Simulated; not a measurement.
# H4Ga4Pb4Br4, PBE: a self-consistent calculation at fixed positions

Program: an electronic-structure code (development build), plane waves with its own PAW datasets. The cell is a known structure type with other elements put in, at an estimated volume. It was generated, and needn't be a real material.

## Input

Lengths are in Å, energies in eV and positions fractional. Keys for the starting density, mixing and convergence are left out.

```yaml
crystal:
  lattice:
    - [7.696826, 0.0, 0.0]
    - [0.0, 4.257442, 0.0]
    - [0.0, 0.0, 10.436253]
  atoms:
    - { symbol: H, position: [0.2985, 0.25, 0.3863] }
    - { symbol: H, position: [0.2015, 0.75, 0.8863] }
    - { symbol: H, position: [0.7985, 0.25, 0.1137] }
    - { symbol: H, position: [0.7015, 0.75, 0.6137] }
    - { symbol: Ga, position: [0.379, 0.25, 0.4617] }
    - { symbol: Ga, position: [0.121, 0.75, 0.9617] }
    - { symbol: Ga, position: [0.879, 0.25, 0.0383] }
    - { symbol: Ga, position: [0.621, 0.75, 0.5383] }
    - { symbol: Pb, position: [0.1941, 0.25, 0.0832] }
    - { symbol: Pb, position: [0.3059, 0.75, 0.5832] }
    - { symbol: Pb, position: [0.6941, 0.25, 0.4168] }
    - { symbol: Pb, position: [0.8059, 0.75, 0.9168] }
    - { symbol: Br, position: [0.0536, 0.75, 0.32] }
    - { symbol: Br, position: [0.4464, 0.25, 0.82] }
    - { symbol: Br, position: [0.5536, 0.75, 0.18] }
    - { symbol: Br, position: [0.9464, 0.25, 0.68] }
kpoints:
  mp_grid: { grid: [3, 4, 2], shift: [0.0, 0.5, 0.5] }
magnetization:
  spin_polarized: false
scf:
  occupations: { method: cold, width: 0.0255 }
  lower_state_search: "off"
hamiltonian:
  pseudopotentials: { kind: paw }
  xc: pbe
basis:
  ecutwfc: 420
```

## Result

- Free energy: -73925.3806 eV per cell, -4620.3363 eV per atom (its zero depends on the PAW datasets)
- Energy extrapolated to zero smearing: -73925.3790 eV per cell
- Valence electrons: 140
- k-points at the start of the run: 4
- Spin: not polarised

Electrons near each atom are the smooth valence density's integral over a sphere (radii in Å: H 0.66, Ga 1.40, Pb 1.40, Br 1.40). The spheres may overlap, only waves up to 11 Å⁻¹ are summed, and the values aren't ionic charges.

| Atom | Electrons |
|---|---|
| H 1 | 1.35 |
| H 2 | 1.35 |
| H 3 | 1.35 |
| H 4 | 1.35 |
| Ga 5 | 12.97 |
| Ga 6 | 12.97 |
| Ga 7 | 12.97 |
| Ga 8 | 12.97 |
| Pb 9 | 12.17 |
| Pb 10 | 12.17 |
| Pb 11 | 12.17 |
| Pb 12 | 12.17 |
| Br 13 | 5.99 |
| Br 14 | 5.99 |
| Br 15 | 5.99 |
| Br 16 | 5.99 |

Long-wave Fourier components of the smooth valence density, as its integral over the cell times exp(-iG·r), in electrons:

| h k l | d, Å | Re | Im |
|---|---|---|---|
| 1 0 1 | 6.194 | 38.4 | 0.00 |
| 1 0 -1 | 6.194 | 38.4 | 0.00 |
| 0 0 2 | 5.218 | 48.8 | 0.00 |
| 1 0 2 | 4.319 | -11.0 | 0.00 |
| 1 0 -2 | 4.319 | 11.0 | 0.00 |
| 0 1 1 | 3.942 | -15.2 | 0.00 |
| 0 1 -1 | 3.942 | 15.2 | 0.00 |
| 2 0 0 | 3.848 | -15.8 | 0.00 |
| 2 0 1 | 3.611 | -9.32 | 0.00 |
| 2 0 -1 | 3.611 | 9.32 | 0.00 |
| 1 1 1 | 3.509 | -1.42 | 0.00 |
| 1 1 -1 | 3.509 | -1.42 | 0.00 |
| 1 -1 1 | 3.509 | 1.42 | 0.00 |
| 1 -1 -1 | 3.509 | 1.42 | 0.00 |

This state isn't known to be the ground state.
